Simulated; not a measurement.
# Se4VNb2, PBE: a self-consistent calculation at fixed positions

Program: an electronic-structure code (development build), plane waves with its own PAW datasets. The cell is a known structure type with other elements put in, then strained and with its atoms displaced. It was generated, and needn't be a real material.

## Input

Lengths are in Å, energies in eV and positions fractional. Keys for the starting density, mixing and convergence are left out.

```yaml
crystal:
  lattice:
    - [-0.030517, 3.338201, -0.116468]
    - [6.206252, -0.056102, 0.017534]
    - [-2.82652, 1.904096, -6.139221]
  atoms:
    - { symbol: Se, position: [0.36762, 0.969487, 0.273921] }
    - { symbol: Se, position: [0.653613, 0.037196, 0.733127] }
    - { symbol: V, position: [0.973542, 0.010435, 0.987763] }
    - { symbol: Se, position: [0.874589, 0.456335, 0.218669] }
    - { symbol: Se, position: [0.110026, 0.546283, 0.78274] }
    - { symbol: Nb, position: [0.226658, 0.682252, 0.467912] }
    - { symbol: Nb, position: [0.750021, 0.307715, 0.514653] }
kpoints:
  mp_grid: { grid: [6, 3, 3], shift: [0.5, 0.0, 0.0] }
magnetization:
  spin_polarized: false
scf:
  occupations: { method: fermi_dirac }
  lower_state_search: "off"
hamiltonian:
  pseudopotentials: { kind: paw }
  xc: pbe
basis:
  ecutwfc: 420
```

## Result

- Free energy: -33897.3834 eV per cell, -4842.4833 eV per atom (its zero depends on the PAW datasets)
- Energy extrapolated to zero smearing: -33897.2903 eV per cell
- Valence electrons: 103
- k-points at the start of the run: 27
- Spin: not polarised

Electrons near each atom are the smooth valence density's integral over a sphere (radii in Å: Se 1.40, V 1.40, Nb 1.40). The spheres may overlap, only waves up to 11 Å⁻¹ are summed, and the values aren't ionic charges.

| Atom | Electrons |
|---|---|
| Se 1 | 15.30 |
| Se 2 | 15.35 |
| V 3 | 12.28 |
| Se 4 | 15.56 |
| Se 5 | 15.40 |
| Nb 6 | 11.76 |
| Nb 7 | 11.71 |

Long-wave Fourier components of the smooth valence density, as its integral over the cell times exp(-iG·r), in electrons:

| h k l | d, Å | Re | Im |
|---|---|---|---|
| 0 0 1 | 6.062 | -7.99 | -0.24 |
| 0 1 0 | 5.626 | 3.45 | -1.35 |
| 0 1 -1 | 5.419 | 9.06 | -1.72 |
| 0 1 1 | 3.459 | 8.30 | 0.86 |
| 0 1 -2 | 3.316 | 9.44 | -2.31 |
| 1 0 1 | 3.271 | 7.90 | 3.97 |
| 1 0 0 | 3.157 | 12.2 | 3.26 |
| 0 2 -1 | 3.099 | -0.05 | -1.35 |
| 0 0 2 | 3.031 | -20.0 | 3.91 |
| 1 -1 1 | 2.961 | -3.53 | 3.91 |
| 1 1 0 | 2.909 | -0.77 | 2.45 |
| 0 2 0 | 2.813 | 35.6 | -2.71 |
| 1 1 1 | 2.711 | -37.9 | 0.97 |
| 0 2 -2 | 2.709 | -39.0 | -1.61 |

This state isn't known to be the ground state.
